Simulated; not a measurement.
# B3N6LiSr4, r2SCAN: a self-consistent calculation at fixed positions

Program: an electronic-structure code (development build), plane waves with its own PAW datasets. The cell is strained, with displaced atoms. It was generated, and needn't be a real material.

## Input

Lengths are in Å, energies in eV and positions fractional. Keys for the starting density, mixing and convergence are left out.

```yaml
crystal:
  lattice:
    - [-3.718497, 3.86241, 3.698611]
    - [3.818559, -3.773861, 3.710125]
    - [3.690143, 3.745507, -3.610062]
  atoms:
    - { symbol: B, position: [0.01066, 0.506322, 0.505267] }
    - { symbol: B, position: [0.508863, 0.994936, 0.511277] }
    - { symbol: B, position: [0.498288, 0.499344, 0.995464] }
    - { symbol: "N", position: [0.99467, 0.311408, 0.305186] }
    - { symbol: "N", position: [0.315702, 0.991263, 0.309836] }
    - { symbol: "N", position: [0.987847, 0.677118, 0.678288] }
    - { symbol: "N", position: [0.69011, 0.007461, 0.693502] }
    - { symbol: "N", position: [0.315952, 0.312121, 0.991984] }
    - { symbol: "N", position: [0.673852, 0.67116, 0.993043] }
    - { symbol: Li, position: [0.994333, 4.7e-05, 0.001468] }
    - { symbol: Sr, position: [0.493511, 0.496507, 0.49496] }
    - { symbol: Sr, position: [0.495081, 0.998108, 0.988999] }
    - { symbol: Sr, position: [0.000609, 0.996282, 0.501704] }
    - { symbol: Sr, position: [0.999567, 0.492944, 0.998643] }
kpoints:
  mp_grid: { grid: [4, 4, 4], shift: [0.0, 0.5, 0.5] }
magnetization:
  spin_polarized: false
scf:
  occupations: { method: fermi_dirac }
  lower_state_search: "off"
hamiltonian:
  pseudopotentials: { kind: paw }
  xc: r2scan
basis:
  ecutwfc: 500
```

## Result

- Free energy: -17221.2429 eV per cell, -1230.0888 eV per atom (its zero depends on the PAW datasets)
- Energy extrapolated to zero smearing: -17221.2429 eV per cell
- Valence electrons: 82
- k-points at the start of the run: 32
- Spin: not polarised

Electrons near each atom are the smooth valence density's integral over a sphere (radii in Å: B 1.15, N 1.02, Li 1.40, Sr 1.40). The spheres may overlap, only waves up to 11 Å⁻¹ are summed, and the values aren't ionic charges.

| Atom | Electrons |
|---|---|
| B 1 | 4.01 |
| B 2 | 3.98 |
| B 3 | 4.55 |
| N 4 | 5.00 |
| N 5 | 4.92 |
| N 6 | 5.05 |
| N 7 | 5.12 |
| N 8 | 5.09 |
| N 9 | 5.16 |
| Li 10 | 2.72 |
| Sr 11 | 8.06 |
| Sr 12 | 8.07 |
| Sr 13 | 8.07 |
| Sr 14 | 8.08 |

Long-wave Fourier components of the smooth valence density, as the integral over the cell of the density times exp(-iG·r), in electrons:

| h k l | d, Å | Re | Im |
|---|---|---|---|
| 1 0 0 | 5.370 | 1.96 | -0.08 |
| 1 -1 0 | 5.364 | 1.96 | 0.27 |
| 0 1 0 | 5.344 | 1.75 | -0.41 |
| 0 0 1 | 5.322 | 2.67 | 0.95 |
| 0 1 -1 | 5.244 | 1.76 | -1.37 |
| 1 0 -1 | 5.202 | 2.07 | 0.48 |
| 1 -1 1 | 3.803 | -5.52 | 0.38 |
| 1 -1 -1 | 3.753 | -5.55 | 0.33 |
| 1 1 -1 | 3.703 | -4.96 | -0.30 |
| 1 0 1 | 3.115 | -11.0 | -0.49 |
| 2 -1 0 | 3.103 | -10.3 | -0.03 |
| 0 1 1 | 3.097 | -9.89 | -0.45 |
| 1 1 0 | 3.091 | -9.69 | -0.40 |
| 1 -2 0 | 3.088 | -11.1 | 0.00 |

This state isn't known to be the ground state.
